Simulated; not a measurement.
# Cs2Pd2Te2, PBE with spin-orbit coupling: a self-consistent calculation at fixed positions

Program: an electronic-structure code (development build), plane waves with its own PAW datasets. The cell is a known structure type with other elements put in, then strained and with its atoms displaced. It was generated, and needn't be a real material.

## Input

Lengths are in Å, energies in eV and positions fractional. Keys for the starting density, mixing and convergence are left out.

```yaml
crystal:
  lattice:
    - [6.0877, -0.045944, 0.003553]
    - [-0.039405, 5.258051, -0.098545]
    - [0.004102, -0.132675, 7.463157]
  atoms:
    - { symbol: Cs, position: [0.238524, 0.527844, 0.774483] }
    - { symbol: Cs, position: [0.728356, 0.507127, 0.270573] }
    - { symbol: Pd, position: [0.99534, 0.966472, 0.010822] }
    - { symbol: Pd, position: [0.526082, 0.003598, 0.994391] }
    - { symbol: Te, position: [0.286748, 0.028689, 0.325701] }
    - { symbol: Te, position: [0.74405, 0.006612, 0.69757] }
kpoints:
  mp_grid: { grid: [3, 4, 3], shift: [0.0, 0.5, 0.0] }
magnetization:
  noncollinear: true
  spin_orbit: true
scf:
  occupations: { method: fermi_dirac, width: 0.0219 }
hamiltonian:
  pseudopotentials: { kind: paw_fr }
  xc: pbe
basis:
  ecutwfc: 420
```

## Result

- Free energy: -39267.5599 eV per cell, -6544.5933 eV per atom (its zero depends on the PAW datasets)
- Energy extrapolated to zero smearing: -39267.5554 eV per cell
- Valence electrons: 86
- k-points at the start of the run: 18
- Spin: spinor wavefunctions, with every site's spin moment under 0.01 μB

Electrons near each atom are the smooth valence density's integral over a sphere (radii in Å: Cs 1.40, Pd 1.40, Te 1.40). The spheres may overlap, only waves up to 11 Å⁻¹ are summed, and the values aren't ionic charges.

| Atom | Electrons |
|---|---|
| Cs 1 | 6.69 |
| Cs 2 | 6.69 |
| Pd 3 | 17.06 |
| Pd 4 | 17.14 |
| Te 5 | 14.01 |
| Te 6 | 14.07 |

Long-wave Fourier components of the smooth valence density, as its integral over the cell times exp(-iG·r), in electrons:

| h k l | d, Å | Re | Im |
|---|---|---|---|
| 0 0 1 | 7.459 | 22.2 | 0.22 |
| 1 0 0 | 6.087 | -3.90 | 3.40 |
| 0 1 0 | 5.255 | 44.9 | 1.29 |
| 1 0 1 | 4.718 | -10.3 | 4.63 |
| 1 0 -1 | 4.715 | 13.9 | 1.18 |
| 0 1 -1 | 4.372 | 21.1 | 3.50 |
| 0 1 1 | 4.224 | 17.1 | 4.39 |
| 1 -1 0 | 4.008 | -1.86 | -0.65 |
| 1 1 0 | 3.949 | -3.79 | 6.81 |
| 0 0 2 | 3.730 | 3.29 | 3.84 |
| 1 -1 1 | 3.573 | -27.5 | -1.28 |
| 1 1 -1 | 3.529 | 28.2 | 5.09 |
| 1 -1 -1 | 3.490 | 27.2 | 5.25 |
| 1 1 1 | 3.451 | -24.0 | 10.0 |

This state isn't known to be the ground state.
